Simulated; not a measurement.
# Si6As3, PBE: a self-consistent calculation at fixed positions

Program: an electronic-structure code (development build), plane waves with its own PAW datasets. The cell is a known structure type with other elements put in, then strained and with its atoms displaced. It was generated, and needn't be a real material.

## Input

Lengths are in Å, energies in eV and positions fractional. Keys for the starting density, mixing and convergence are left out.

```yaml
crystal:
  lattice:
    - [2.481307, 4.160704, 0.018348]
    - [-2.318227, 4.06655, 0.028798]
    - [-0.015028, 0.039142, 6.737248]
  atoms:
    - { symbol: Si, position: [0.179826, 0.150306, 0.990224] }
    - { symbol: Si, position: [0.830135, 0.289899, 0.67717] }
    - { symbol: Si, position: [0.626818, 0.204434, 0.331034] }
    - { symbol: Si, position: [0.843323, 0.854665, 0.99805] }
    - { symbol: Si, position: [0.175911, 0.677744, 0.648881] }
    - { symbol: Si, position: [0.352188, 0.802897, 0.34285] }
    - { symbol: As, position: [0.508667, 0.470495, 0.013997] }
    - { symbol: As, position: [0.489661, 0.002465, 0.65839] }
    - { symbol: As, position: [0.98997, 0.508678, 0.338398] }
kpoints:
  mp_grid: { grid: [4, 5, 3], shift: [0.0, 0.0, 0.0] }
magnetization:
  spin_polarized: false
scf:
  occupations: { method: fermi_dirac }
  lower_state_search: "off"
hamiltonian:
  pseudopotentials: { kind: paw }
  xc: pbe
basis:
  ecutwfc: 420
```

## Result

- Free energy: -18377.1128 eV per cell, -2041.9014 eV per atom (its zero depends on the PAW datasets)
- Energy extrapolated to zero smearing: -18377.0455 eV per cell
- Valence electrons: 69
- k-points at the start of the run: 31
- Spin: not polarised

Electrons near each atom are the smooth valence density's integral over a sphere (radii in Å: Si 1.40, As 1.40). The spheres may overlap, only waves up to 11 Å⁻¹ are summed, and the values aren't ionic charges.

| Atom | Electrons |
|---|---|
| Si 1 | 3.36 |
| Si 2 | 3.42 |
| Si 3 | 3.56 |
| Si 4 | 3.36 |
| Si 5 | 3.48 |
| Si 6 | 3.55 |
| As 7 | 14.32 |
| As 8 | 14.27 |
| As 9 | 14.19 |

Long-wave Fourier components of the smooth valence density, as its integral over the cell times exp(-iG·r), in electrons:

| h k l | d, Å | Re | Im |
|---|---|---|---|
| 0 0 1 | 6.737 | -1.27 | -1.13 |
| 1 0 0 | 4.216 | -10.7 | 0.25 |
| 1 1 0 | 4.111 | -8.71 | 1.32 |
| 0 1 0 | 4.074 | -9.38 | -1.92 |
| 1 0 1 | 3.577 | -7.83 | -13.7 |
| 1 0 -1 | 3.571 | -10.1 | 15.5 |
| 1 1 1 | 3.528 | 20.1 | 1.15 |
| 0 1 1 | 3.501 | -8.36 | 15.4 |
| 1 1 -1 | 3.491 | 18.8 | 2.18 |
| 0 1 -1 | 3.471 | -9.69 | -20.3 |
| 0 0 2 | 3.368 | 1.68 | -1.81 |
| 1 0 2 | 2.634 | -9.49 | 17.1 |
| 1 0 -2 | 2.629 | -7.63 | -16.7 |
| 1 1 2 | 2.620 | 15.6 | -0.15 |

This state isn't known to be the ground state.
